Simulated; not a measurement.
# Ga10Ir4, PBEsol: a self-consistent calculation at fixed positions

Program: an electronic-structure code (development build), plane waves with its own PAW datasets. The cell is a known structure type with other elements put in, at an estimated volume. It was generated, and needn't be a real material.

## Input

Lengths are in Å, energies in eV and positions fractional. Keys for the starting density, mixing and convergence are left out.

```yaml
crystal:
  lattice:
    - [8.864424, 0.0, 0.0]
    - [0.0, 8.864424, 0.0]
    - [0.0, 0.0, 2.711059]
  atoms:
    - { symbol: Ga, position: [0.5, 0.0, 0.0] }
    - { symbol: Ga, position: [0.0, 0.5, 0.0] }
    - { symbol: Ga, position: [0.2046, 0.0635, 0.0] }
    - { symbol: Ga, position: [0.9365, 0.2046, 0.0] }
    - { symbol: Ga, position: [0.7954, 0.9365, 0.0] }
    - { symbol: Ga, position: [0.0635, 0.7954, 0.0] }
    - { symbol: Ga, position: [0.7046, 0.4365, 0.0] }
    - { symbol: Ga, position: [0.4365, 0.2954, 0.0] }
    - { symbol: Ga, position: [0.2954, 0.5635, 0.0] }
    - { symbol: Ga, position: [0.5635, 0.7046, 0.0] }
    - { symbol: Ir, position: [0.6782, 0.1782, 0.5] }
    - { symbol: Ir, position: [0.8218, 0.6782, 0.5] }
    - { symbol: Ir, position: [0.3218, 0.8218, 0.5] }
    - { symbol: Ir, position: [0.1782, 0.3218, 0.5] }
kpoints:
  mp_grid: { grid: [2, 2, 7], shift: [0.0, 0.0, 0.0] }
magnetization:
  spin_polarized: false
scf:
  occupations: { method: fermi_dirac }
  lower_state_search: "off"
hamiltonian:
  pseudopotentials: { kind: paw }
  xc: pbesol
basis:
  ecutwfc: 420
```

## Result

- Free energy: -84630.8091 eV per cell, -6045.0578 eV per atom (its zero depends on the PAW datasets)
- Energy extrapolated to zero smearing: -84630.7474 eV per cell
- Valence electrons: 198
- k-points at the start of the run: 12
- Spin: not polarised

Electrons near each atom are the smooth valence density's integral over a sphere (radii in Å: Ga 1.40, Ir 1.40). The spheres may overlap, only waves up to 11 Å⁻¹ are summed, and the values aren't ionic charges.

| Atom | Electrons |
|---|---|
| Ga 1 | 12.41 |
| Ga 2 | 12.41 |
| Ga 3 | 12.23 |
| Ga 4 | 12.23 |
| Ga 5 | 12.23 |
| Ga 6 | 12.23 |
| Ga 7 | 12.23 |
| Ga 8 | 12.23 |
| Ga 9 | 12.23 |
| Ga 10 | 12.23 |
| Ir 11 | 16.22 |
| Ir 12 | 16.22 |
| Ir 13 | 16.22 |
| Ir 14 | 16.22 |

Long-wave Fourier components of the smooth valence density, as its integral over the cell times exp(-iG·r), in electrons:

| h k l | d, Å | Re | Im |
|---|---|---|---|
| 1 1 0 | 6.268 | -10.5 | 0.00 |
| 1 -1 0 | 6.268 | -10.5 | 0.00 |
| 0 2 0 | 4.432 | -17.3 | 0.00 |
| 2 0 0 | 4.432 | -17.3 | 0.00 |
| 1 2 0 | 3.964 | 15.3 | 0.00 |
| 1 -2 0 | 3.964 | -15.3 | 0.00 |
| 2 1 0 | 3.964 | -15.3 | 0.00 |
| 2 -1 0 | 3.964 | 15.3 | 0.00 |
| 2 2 0 | 3.134 | -9.01 | 0.00 |
| 2 -2 0 | 3.134 | -9.01 | 0.00 |
| 1 3 0 | 2.803 | -22.3 | 0.00 |
| 1 -3 0 | 2.803 | -22.3 | 0.00 |
| 3 1 0 | 2.803 | -22.3 | 0.00 |
| 3 -1 0 | 2.803 | -22.3 | 0.00 |

This state isn't known to be the ground state.
